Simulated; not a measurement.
# In3Mg, PBE0 with spin-orbit coupling: a self-consistent calculation at fixed positions

Program: an electronic-structure code (development build), plane waves with its own PAW datasets. The cell is a known structure type with other elements put in, then strained and with its atoms displaced. It was generated, and needn't be a real material.

## Input

Lengths are in Å, energies in eV and positions fractional. Keys for the starting density, mixing and convergence are left out.

```yaml
crystal:
  lattice:
    - [4.188367, -0.000636, -0.000392]
    - [-0.000636, 4.189979, -0.000437]
    - [-0.000392, -0.000437, 4.188528]
  atoms:
    - { symbol: In, position: [0.000407, 0.515317, 0.497437] }
    - { symbol: In, position: [0.51439, 0.000285, 0.505972] }
    - { symbol: In, position: [0.500397, 0.491865, 0.987169] }
    - { symbol: Mg, position: [0.999421, 0.991231, 0.00053] }
kpoints:
  mp_grid: { grid: [3, 3, 3], shift: [0, 0, 0] }
magnetization:
  noncollinear: true
  spin_orbit: true
scf:
  occupations: { method: fermi_dirac }
hamiltonian:
  pseudopotentials: { kind: paw_fr }
  xc: pbe0
basis:
  ecutwfc: 420
```

## Result

The hybrid ran on the mesh above. Its free energy and density were then corrected to a 4×4×4 mesh, by adding the change that a PBE run showed between the two meshes.

- Free energy: -18720.0587 eV per cell, -4680.0147 eV per atom (its zero depends on the PAW datasets)
- Valence electrons: 49
- k-points at the start of the run: 14
- Spin: spinor wavefunctions, with every site's spin moment under 0.01 μB

Electrons near each atom are the smooth valence density's integral over a sphere (radii in Å: In 1.40, Mg 1.40). The spheres may overlap, only waves up to 11 Å⁻¹ are summed, and the values aren't ionic charges.

| Atom | Electrons |
|---|---|
| In 1 | 11.71 |
| In 2 | 11.72 |
| In 3 | 11.71 |
| Mg 4 | 9.15 |

Long-wave Fourier components of the smooth valence density, as the integral over the cell of the density times exp(-iG·r), in electrons:

| h k l | d, Å | Re | Im |
|---|---|---|---|
| 0 1 0 | 4.190 | -1.43 | 0.86 |
| 0 0 1 | 4.189 | -1.50 | 0.95 |
| 1 0 0 | 4.188 | -1.43 | 0.89 |
| 1 -1 0 | 2.963 | -0.42 | -0.80 |
| 0 1 -1 | 2.963 | -0.52 | -0.47 |
| 1 0 -1 | 2.962 | -0.45 | 0.42 |
| 0 1 1 | 2.962 | -0.43 | -0.92 |
| 1 1 0 | 2.962 | -0.42 | 2.22 |
| 1 0 1 | 2.961 | -0.51 | -1.64 |
| 1 -1 1 | 2.419 | 24.4 | -0.28 |
| 1 -1 -1 | 2.419 | 24.4 | -0.96 |
| 1 1 -1 | 2.419 | 24.5 | -0.82 |
| 1 1 1 | 2.418 | 24.4 | -0.15 |
| 0 2 0 | 2.095 | 20.8 | 0.18 |

A later search on this cell and these settings reached a lower state, so the state above isn't the ground state.
